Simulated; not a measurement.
# Ca2Cu2N4, RPBE with spin-orbit coupling: a self-consistent calculation at fixed positions

Program: an electronic-structure code (development build), plane waves with its own PAW datasets. The cell is a known structure type with other elements put in, at an estimated volume. It was generated, and needn't be a real material.

## Input

Lengths are in Å, energies in eV and positions fractional. Keys for the starting density, mixing and convergence are left out.

```yaml
crystal:
  lattice:
    - [3.900706, 0.0, 0.0]
    - [0.0, 3.580247, 0.0]
    - [0.0, 0.0, 7.473522]
  atoms:
    - { symbol: Ca, position: [0.25, 0.75, 0.849] }
    - { symbol: Ca, position: [0.75, 0.25, 0.151] }
    - { symbol: Cu, position: [0.25, 0.75, 0.414], spin: 1, spin_axis: [0.0, 0.0, 1.0] }
    - { symbol: Cu, position: [0.75, 0.25, 0.586], spin: 1, spin_axis: [0.0, 0.0, 1.0] }
    - { symbol: "N", position: [0.25, 0.25, 0.5255] }
    - { symbol: "N", position: [0.75, 0.75, 0.4745] }
    - { symbol: "N", position: [0.25, 0.75, 0.1632] }
    - { symbol: "N", position: [0.75, 0.25, 0.8368] }
kpoints:
  mp_grid: { grid: [5, 5, 3], shift: [0.5, 0.5, 0.5] }
magnetization:
  noncollinear: true
  spin_orbit: true
scf:
  occupations: { method: fermi_dirac }
hamiltonian:
  pseudopotentials: { kind: paw_fr }
  xc: rpbe
basis:
  ecutwfc: 420
```

## Result

- Free energy: -18443.6179 eV per cell, -2305.4522 eV per atom (its zero depends on the PAW datasets)
- Energy extrapolated to zero smearing: -18443.5279 eV per cell
- Valence electrons: 78
- k-points at the start of the run: 18
- Spin: spinor wavefunctions, with every site's spin moment under 0.01 μB

Electrons near each atom are the smooth valence density's integral over a sphere (radii in Å: Ca 1.40, Cu 1.40, N 1.02). The spheres may overlap, only waves up to 11 Å⁻¹ are summed, and the values aren't ionic charges.

| Atom | Electrons |
|---|---|
| Ca 1 | 8.50 |
| Ca 2 | 8.50 |
| Cu 3 | 19.45 |
| Cu 4 | 19.45 |
| N 5 | 4.72 |
| N 6 | 4.72 |
| N 7 | 4.71 |
| N 8 | 4.71 |

Long-wave Fourier components of the smooth valence density, as its integral over the cell times exp(-iG·r), in electrons:

| h k l | d, Å | Re | Im |
|---|---|---|---|
| 0 0 1 | 7.473 | -24.9 | 0.00 |
| 0 0 2 | 3.737 | 14.2 | 0.00 |
| 1 0 1 | 3.458 | -10.9 | 0.00 |
| 1 0 -1 | 3.458 | 10.9 | 0.00 |
| 0 1 1 | 3.229 | 13.0 | 0.00 |
| 0 1 -1 | 3.229 | -13.0 | 0.00 |
| 1 0 2 | 2.698 | 26.4 | 0.00 |
| 1 0 -2 | 2.698 | -26.4 | 0.00 |
| 1 1 0 | 2.638 | 37.2 | 0.00 |
| 1 -1 0 | 2.638 | -37.2 | 0.00 |
| 0 1 2 | 2.585 | -29.5 | 0.00 |
| 0 1 -2 | 2.585 | 29.5 | 0.00 |
| 0 0 3 | 2.491 | -18.5 | 0.00 |
| 1 1 1 | 2.487 | -8.46 | 0.00 |

This state isn't known to be the ground state.
